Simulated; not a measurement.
# Sm2Ba4Sb2O12, r2SCAN: a self-consistent calculation at fixed positions

Program: an electronic-structure code (development build), plane waves with its own PAW datasets. The cell is strained, with displaced atoms. It was generated, and needn't be a real material.

## Input

Lengths are in Å, energies in eV and positions fractional. Keys for the starting density, mixing and convergence are left out.

```yaml
crystal:
  lattice:
    - [-4.192103, 8.812703, 4.225648]
    - [4.360229, 0.098391, 4.196992]
    - [4.392647, 4.473638, 0.065972]
  atoms:
    - { symbol: Sm, position: [0.237544, 0.768543, 0.515848], spin: 5.0 }
    - { symbol: Sm, position: [0.753229, 0.257394, 0.510484], spin: -5.0 }
    - { symbol: Ba, position: [0.131404, 0.357772, 0.237133] }
    - { symbol: Ba, position: [0.622411, 0.895477, 0.228919] }
    - { symbol: Ba, position: [0.378008, 0.090986, 0.771398] }
    - { symbol: Ba, position: [0.86876, 0.627982, 0.736684] }
    - { symbol: Sb, position: [0.996232, 0.015573, 0.965098] }
    - { symbol: Sb, position: [0.495989, 0.521108, 0.999685] }
    - { symbol: O, position: [0.378491, 0.571857, 0.26494] }
    - { symbol: O, position: [0.884441, 0.127606, 0.237362] }
    - { symbol: O, position: [0.121843, 0.852741, 0.240658] }
    - { symbol: O, position: [0.610562, 0.38062, 0.236506] }
    - { symbol: O, position: [0.110898, 0.870559, 0.756662] }
    - { symbol: O, position: [0.601617, 0.394697, 0.773892] }
    - { symbol: O, position: [0.389579, 0.609275, 0.769231] }
    - { symbol: O, position: [0.879835, 0.112325, 0.765077] }
    - { symbol: O, position: [0.102735, 0.323501, 0.773708] }
    - { symbol: O, position: [0.606884, 0.832361, 0.760364] }
    - { symbol: O, position: [0.385367, 0.145679, 0.245282] }
    - { symbol: O, position: [0.894393, 0.648827, 0.197387] }
kpoints:
  mp_grid: { grid: [2, 4, 4], shift: [0.0, 0.0, 0.0] }
magnetization:
  spin_polarized: true
scf:
  occupations: { method: gaussian, width: 0.1371 }
hamiltonian:
  pseudopotentials: { kind: paw }
  xc: r2scan
basis:
  ecutwfc: 500
```

## Result

- Free energy: -60217.0228 eV per cell, -3010.8511 eV per atom (its zero depends on the PAW datasets)
- Energy extrapolated to zero smearing: -60217.0228 eV per cell
- Valence electrons: 174
- k-points at the start of the run: 20
- Spin: collinear
- Total spin moment of the cell: about 0.0 μB

Electrons near each atom are the smooth valence density's integral over a sphere (radii in Å: Sm 1.40, Ba 1.40, Sb 1.40, O 0.95). The spheres may overlap, only waves up to 11 Å⁻¹ are summed, and the values aren't ionic charges. The spin moments are the program's own, from other spheres that don't overlap.

| Atom | Electrons | Spin moment, μB |
|---|---|---|
| Sm 1 | 13.92 | 4.79 |
| Sm 2 | 13.74 | -4.91 |
| Ba 3 | 7.32 | 0.00 |
| Ba 4 | 7.32 | 0.00 |
| Ba 5 | 7.32 | 0.00 |
| Ba 6 | 7.32 | 0.00 |
| Sb 7 | 14.19 | 0.00 |
| Sb 8 | 14.41 | 0.00 |
| O 9 | 5.75 | -0.01 |
| O 10 | 5.66 | 0.02 |
| O 11 | 5.64 | -0.01 |
| O 12 | 5.69 | 0.02 |
| O 13 | 5.80 | -0.02 |
| O 14 | 5.73 | 0.02 |
| O 15 | 5.73 | -0.01 |
| O 16 | 5.80 | 0.01 |
| O 17 | 5.89 | 0.00 |
| O 18 | 5.88 | 0.01 |
| O 19 | 5.74 | -0.03 |
| O 20 | 5.74 | 0.01 |

Long-wave Fourier components of the smooth valence density, as its integral over the cell times exp(-iG·r), in electrons:

| h k l | d, Å | Re | Im |
|---|---|---|---|
| 1 0 0 | 9.873 | 0.37 | -0.63 |
| 1 0 1 | 5.290 | -2.40 | 3.32 |
| 0 1 1 | 5.280 | -4.91 | 3.58 |
| 1 1 1 | 5.064 | 7.42 | 4.31 |
| 0 1 0 | 5.052 | 0.70 | -0.04 |
| 0 0 1 | 4.959 | 6.54 | 4.53 |
| 2 0 0 | 4.936 | 9.46 | 0.15 |
| 1 -1 0 | 4.915 | 5.96 | 0.17 |
| 2 0 1 | 4.414 | 43.7 | 4.61 |
| 1 -1 -1 | 4.333 | 43.5 | 2.91 |
| 1 1 0 | 4.170 | 44.3 | -2.53 |
| 2 1 1 | 3.995 | -3.62 | 1.77 |
| 2 -1 0 | 3.949 | -4.86 | -0.58 |
| 1 0 -1 | 3.889 | 0.37 | -1.09 |

This state isn't known to be the ground state. An open f shell has many self-consistent states, and a run often ends in a higher one.
